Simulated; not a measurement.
# Mo2InO8Rb, PBE: a self-consistent calculation at fixed positions

Program: an electronic-structure code (development build), plane waves with its own PAW datasets. The cell is strained, with displaced atoms. It was generated, and needn't be a real material.

## Input

Lengths are in Å, energies in eV and positions fractional. Keys for the starting density, mixing and convergence are left out.

```yaml
crystal:
  lattice:
    - [5.701064, 0.013885, 0.050931]
    - [-2.838507, 4.904011, 0.085926]
    - [0.066744, 0.168558, 7.630954]
  atoms:
    - { symbol: Mo, position: [0.333408, 0.663079, 0.241778] }
    - { symbol: Mo, position: [0.672717, 0.332269, 0.765668] }
    - { symbol: In, position: [0.006551, 0.005852, 0.997058] }
    - { symbol: O, position: [0.339809, 0.664446, 0.495323] }
    - { symbol: O, position: [0.65963, 0.333, 0.505497] }
    - { symbol: Rb, position: [0.994271, 0.002896, 0.506368] }
    - { symbol: O, position: [0.163877, 0.313247, 0.174113] }
    - { symbol: O, position: [0.701576, 0.852238, 0.171521] }
    - { symbol: O, position: [0.144994, 0.847666, 0.176673] }
    - { symbol: O, position: [0.307504, 0.147777, 0.83414] }
    - { symbol: O, position: [0.832733, 0.685382, 0.824454] }
    - { symbol: O, position: [0.850726, 0.155866, 0.822049] }
kpoints:
  mp_grid: { grid: [4, 4, 3], shift: [0.0, 0.0, 0.5] }
magnetization:
  spin_polarized: false
scf:
  occupations: { method: fermi_dirac }
  lower_state_search: "off"
hamiltonian:
  pseudopotentials: { kind: paw }
  xc: pbe
basis:
  ecutwfc: 420
```

## Result

- Free energy: -23317.1879 eV per cell, -1943.0990 eV per atom (its zero depends on the PAW datasets)
- Energy extrapolated to zero smearing: -23317.1879 eV per cell
- Valence electrons: 98
- k-points at the start of the run: 26
- Spin: not polarised

Electrons near each atom are the smooth valence density's integral over a sphere (radii in Å: Mo 1.40, In 1.40, O 0.95, Rb 1.40). The spheres may overlap, only waves up to 11 Å⁻¹ are summed, and the values aren't ionic charges.

| Atom | Electrons |
|---|---|
| Mo 1 | 13.33 |
| Mo 2 | 13.55 |
| In 3 | 12.34 |
| O 4 | 5.49 |
| O 5 | 5.46 |
| Rb 6 | 7.48 |
| O 7 | 5.73 |
| O 8 | 5.72 |
| O 9 | 5.70 |
| O 10 | 5.77 |
| O 11 | 5.73 |
| O 12 | 5.78 |

Long-wave Fourier components of the smooth valence density, as its integral over the cell times exp(-iG·r), in electrons:

| h k l | d, Å | Re | Im |
|---|---|---|---|
| 0 0 1 | 7.624 | 9.98 | 0.43 |
| 1 0 0 | 4.939 | 8.97 | 0.25 |
| 1 -1 0 | 4.920 | 9.97 | 0.43 |
| 0 1 0 | 4.907 | 8.76 | -0.76 |
| 1 0 1 | 4.218 | -12.2 | 0.03 |
| 0 1 1 | 4.213 | 35.5 | -0.28 |
| 1 -1 -1 | 4.148 | -11.1 | -0.42 |
| 1 -1 1 | 4.120 | 34.6 | -1.55 |
| 1 0 -1 | 4.075 | 35.6 | -0.63 |
| 0 1 -1 | 4.045 | -11.2 | -1.19 |
| 0 0 2 | 3.812 | -11.1 | 0.75 |
| 0 1 2 | 3.078 | 18.0 | -0.91 |
| 1 0 2 | 3.074 | 3.66 | -1.50 |
| 1 -1 -2 | 3.024 | 4.33 | 0.43 |

This state isn't known to be the ground state.
